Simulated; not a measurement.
# Ca4Bi2, PBE: a self-consistent calculation at fixed positions

Program: an electronic-structure code (development build), plane waves with its own PAW datasets. The cell matches entry 9008354 of the Crystallography Open Database, at 1.011 times its volume per atom.

## Input

Lengths are in Å, energies in eV and positions fractional. Keys for the starting density, mixing and convergence are left out.

```yaml
crystal:
  lattice:
    - [-2.36873092, 2.36873092, 8.30059521]
    - [2.36873092, -2.36873092, 8.30059521]
    - [2.36873092, 2.36873092, -8.30059521]
  atoms:
    - { symbol: Ca, position: [0.5, 0.0, 0.5] }
    - { symbol: Ca, position: [0.0, 0.5, 0.5] }
    - { symbol: Ca, position: [0.334, 0.334, 0.0] }
    - { symbol: Ca, position: [0.666, 0.666, 0.0] }
    - { symbol: Bi, position: [0.14, 0.14, 0.0] }
    - { symbol: Bi, position: [0.86, 0.86, 0.0] }
kpoints:
  mp_grid: { grid: [4, 4, 5], shift: [0.5, 0.5, 0.0] }
magnetization:
  spin_polarized: false
scf:
  occupations: { method: fermi_dirac }
hamiltonian:
  pseudopotentials: { kind: paw }
  xc: pbe
basis:
  ecutwfc: 420
```

## Result

- Free energy: -32065.0249 eV per cell, -5344.1708 eV per atom (its zero depends on the PAW datasets)
- Energy extrapolated to zero smearing: -32065.0035 eV per cell
- Valence electrons: 70
- k-points at the start of the run: 26
- Spin: not polarised

Electrons near each atom are the smooth valence density's integral over a sphere (radii in Å: Ca 1.40, Bi 1.40). The spheres may overlap, only waves up to 11 Å⁻¹ are summed, and the values aren't ionic charges.

| Atom | Electrons |
|---|---|
| Ca 1 | 8.49 |
| Ca 2 | 8.49 |
| Ca 3 | 8.39 |
| Ca 4 | 8.39 |
| Bi 5 | 13.03 |
| Bi 6 | 13.03 |

Long-wave Fourier components of the smooth valence density, as its integral over the cell times exp(-iG·r), in electrons:

| h k l | d, Å | Re | Im |
|---|---|---|---|
| 1 1 -1 | 8.301 | 4.10 | 0.00 |
| 0 1 0 | 4.556 | 6.75 | 0.00 |
| 0 1 -1 | 4.556 | 6.75 | 0.00 |
| 1 0 0 | 4.556 | 6.75 | 0.00 |
| 1 0 -1 | 4.556 | 6.75 | 0.00 |
| 2 2 -2 | 4.150 | -12.7 | 0.00 |
| 1 2 -2 | 3.599 | -3.98 | 0.00 |
| 1 2 -1 | 3.599 | -3.99 | 0.00 |
| 2 1 -2 | 3.599 | -3.98 | 0.00 |
| 2 1 -1 | 3.599 | -3.99 | 0.00 |
| 0 0 1 | 3.350 | 17.9 | 0.00 |
| 1 -1 0 | 3.350 | 17.9 | 0.00 |
| 0 2 -1 | 3.107 | -20.1 | 0.00 |
| 1 1 0 | 3.107 | -20.1 | 0.00 |

This state isn't known to be the ground state.
